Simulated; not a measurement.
# Na4Mg2Pb2, PBE: a self-consistent calculation at fixed positions

Program: an electronic-structure code (development build), plane waves with its own PAW datasets. The cell is strained, with displaced atoms. It was generated, and needn't be a real material.

## Input

Lengths are in Å, energies in eV and positions fractional. Keys for the starting density, mixing and convergence are left out.

```yaml
crystal:
  lattice:
    - [5.224939, 0.025348, -0.096674]
    - [-2.590517, 4.422996, -0.004088]
    - [-0.19242, -0.120489, 10.054178]
  atoms:
    - { symbol: Na, position: [0.292324, 0.567986, 0.583938] }
    - { symbol: Na, position: [0.692641, 0.320184, 0.092739] }
    - { symbol: Na, position: [0.364734, 0.687065, 0.912401] }
    - { symbol: Na, position: [0.664457, 0.293557, 0.44447] }
    - { symbol: Mg, position: [0.990544, 0.960568, 0.248687] }
    - { symbol: Mg, position: [0.991946, 0.975879, 0.752726] }
    - { symbol: Pb, position: [0.293732, 0.702085, 0.23308] }
    - { symbol: Pb, position: [0.584252, 0.294554, 0.744299] }
kpoints:
  mp_grid: { grid: [4, 4, 2], shift: [0.0, 0.5, 0.5] }
magnetization:
  spin_polarized: false
scf:
  occupations: { method: fermi_dirac }
  lower_state_search: "off"
hamiltonian:
  pseudopotentials: { kind: paw }
  xc: pbe
basis:
  ecutwfc: 420
```

## Result

- Free energy: -33606.3612 eV per cell, -4200.7952 eV per atom (its zero depends on the PAW datasets)
- Energy extrapolated to zero smearing: -33606.3486 eV per cell
- Valence electrons: 84
- k-points at the start of the run: 16
- Spin: not polarised

Electrons near each atom are the smooth valence density's integral over a sphere (radii in Å: Na 1.40, Mg 1.40, Pb 1.40). The spheres may overlap, only waves up to 11 Å⁻¹ are summed, and the values aren't ionic charges.

| Atom | Electrons |
|---|---|
| Na 1 | 8.29 |
| Na 2 | 8.29 |
| Na 3 | 8.27 |
| Na 4 | 8.26 |
| Mg 5 | 8.90 |
| Mg 6 | 8.85 |
| Pb 7 | 12.18 |
| Pb 8 | 12.18 |

Long-wave Fourier components of the smooth valence density, as its integral over the cell times exp(-iG·r), in electrons:

| h k l | d, Å | Re | Im |
|---|---|---|---|
| 0 0 1 | 10.047 | 0.17 | 1.20 |
| 0 0 2 | 5.023 | -22.4 | -4.97 |
| 1 0 0 | 4.518 | -9.06 | -3.32 |
| 1 -1 0 | 4.482 | -10.2 | -3.48 |
| 0 1 0 | 4.435 | -4.97 | -0.84 |
| 1 0 -1 | 4.191 | 1.15 | 6.81 |
| 1 -1 -1 | 4.124 | -4.17 | -7.36 |
| 0 1 -1 | 4.093 | -5.70 | 7.76 |
| 1 -1 1 | 4.063 | 0.38 | 8.99 |
| 1 0 1 | 4.054 | -2.65 | -6.55 |
| 0 1 1 | 4.022 | 10.7 | 3.48 |
| 1 0 -2 | 3.436 | -11.5 | 5.78 |
| 1 -1 -2 | 3.379 | -12.6 | 4.78 |
| 0 1 -2 | 3.364 | -13.1 | -11.4 |

This state isn't known to be the ground state.
